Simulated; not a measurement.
# Cu2Bi2, a composed functional: a self-consistent calculation at fixed positions

Program: an electronic-structure code (development build), plane waves with its own PAW datasets. The cell is a known structure type with other elements put in, at an estimated volume. It was generated, and needn't be a real material.

## Input

Lengths are in Å, energies in eV and positions fractional. Keys for the starting density, mixing and convergence are left out.

```yaml
crystal:
  lattice:
    - [4.474161, 0.0, 0.0]
    - [0.0, 4.474161, 0.0]
    - [0.0, 0.0, 4.147744]
  atoms:
    - { symbol: Cu, position: [0.0, 0.5, 0.5] }
    - { symbol: Cu, position: [0.5, 0.0, 0.5] }
    - { symbol: Bi, position: [0.5, 0.5, 0.0] }
    - { symbol: Bi, position: [0.0, 0.0, 0.0] }
kpoints:
  mp_grid: { grid: [3, 3, 3], shift: [0, 0, 0] }
magnetization:
  spin_polarized: false
scf:
  occupations: { method: fermi_dirac }
hamiltonian:
  pseudopotentials: { kind: paw }
  xc: { exchange: pbe, correlation: pbe, exx: { coeff: 0.072 } }
basis:
  ecutwfc: 420
```

## Result

The hybrid ran on the mesh above. Its free energy and density were then corrected to a 4×4×4 mesh, by adding the change that a PBE run showed between the two meshes.

- Free energy: -38041.8331 eV per cell, -9510.4583 eV per atom (its zero depends on the PAW datasets)
- Valence electrons: 68
- k-points at the start of the run: 6
- Spin: not polarised

Electrons near each atom are the smooth valence density's integral over a sphere (radii in Å: Cu 1.40, Bi 1.40). The spheres may overlap, only waves up to 11 Å⁻¹ are summed, and the values aren't ionic charges.

| Atom | Electrons |
|---|---|
| Cu 1 | 18.29 |
| Cu 2 | 18.29 |
| Bi 3 | 12.89 |
| Bi 4 | 12.89 |

Long-wave Fourier components of the smooth valence density, as the integral over the cell of the density times exp(-iG·r), in electrons:

| h k l | d, Å | Re | Im |
|---|---|---|---|
| 0 0 1 | 4.148 | -12.0 | 0.00 |
| 1 1 0 | 3.164 | -13.2 | 0.00 |
| 1 -1 0 | 3.164 | -13.2 | 0.00 |
| 1 1 1 | 2.515 | 39.3 | 0.00 |
| 1 1 -1 | 2.515 | 39.3 | 0.00 |
| 1 -1 1 | 2.515 | 39.3 | 0.00 |
| 1 -1 -1 | 2.515 | 39.3 | 0.00 |
| 0 2 0 | 2.237 | 35.4 | 0.00 |
| 2 0 0 | 2.237 | 35.4 | 0.00 |
| 0 0 2 | 2.074 | 32.8 | 0.00 |
| 0 2 1 | 1.969 | -14.1 | 0.00 |
| 0 2 -1 | 1.969 | -14.1 | 0.00 |
| 2 0 1 | 1.969 | -14.1 | 0.00 |
| 2 0 -1 | 1.969 | -14.1 | 0.00 |

This state isn't known to be the ground state.
